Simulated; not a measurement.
# KNdS2, PBE: a self-consistent calculation at fixed positions

Program: an electronic-structure code (development build), plane waves with its own PAW datasets. The cell is strained, with displaced atoms. It was generated, and needn't be a real material.

## Input

Lengths are in Å, energies in eV and positions fractional. Keys for the starting density, mixing and convergence are left out.

```yaml
crystal:
  lattice:
    - [4.158677, -0.046218, -0.119731]
    - [-2.119364, 3.585793, 0.156027]
    - [-2.30265, 1.405395, 7.206842]
  atoms:
    - { symbol: K, position: [0.983799, 0.965101, 0.021052] }
    - { symbol: Nd, position: [0.50386, 0.463652, 0.501331] }
    - { symbol: S, position: [0.274683, 0.730756, 0.724526] }
    - { symbol: S, position: [0.706612, 0.201156, 0.289896] }
kpoints:
  mp_grid: { grid: [5, 5, 3], shift: [0.5, 0.0, 0.0] }
magnetization:
  spin_polarized: false
scf:
  occupations: { method: fermi_dirac }
  lower_state_search: "off"
hamiltonian:
  pseudopotentials: { kind: paw }
  xc: pbe
basis:
  ecutwfc: 420
```

## Result

- Free energy: -10678.3847 eV per cell, -2669.5962 eV per atom (its zero depends on the PAW datasets)
- Energy extrapolated to zero smearing: -10678.0669 eV per cell
- Valence electrons: 35
- k-points at the start of the run: 38
- Spin: not polarised

Electrons near each atom are the smooth valence density's integral over a sphere (radii in Å: K 1.40, Nd 1.40, S 1.32). The spheres may overlap, only waves up to 11 Å⁻¹ are summed, and the values aren't ionic charges.

| Atom | Electrons |
|---|---|
| K 1 | 7.90 |
| Nd 2 | 11.49 |
| S 3 | 5.35 |
| S 4 | 5.40 |

Long-wave Fourier components of the smooth valence density, as its integral over the cell times exp(-iG·r), in electrons:

| h k l | d, Å | Re | Im |
|---|---|---|---|
| 0 0 1 | 7.098 | -6.23 | -0.82 |
| 1 -1 -1 | 3.614 | 0.42 | 1.76 |
| 0 0 2 | 3.549 | 7.16 | -1.06 |
| 1 0 0 | 3.495 | -3.47 | 0.70 |
| 0 1 0 | 3.479 | -1.26 | -0.37 |
| 0 1 1 | 3.430 | 6.55 | 1.05 |
| 1 0 -1 | 3.396 | 7.05 | 0.55 |
| 1 -1 0 | 3.348 | 6.41 | -1.54 |
| 1 -1 -2 | 3.106 | 16.8 | -1.14 |
| 1 0 1 | 2.927 | 16.5 | -0.27 |
| 0 1 -1 | 2.888 | 15.3 | 4.36 |
| 0 1 2 | 2.805 | 0.35 | -1.29 |
| 1 0 -2 | 2.760 | 1.13 | 2.12 |
| 1 -1 1 | 2.658 | -0.64 | 0.27 |

This state isn't known to be the ground state.
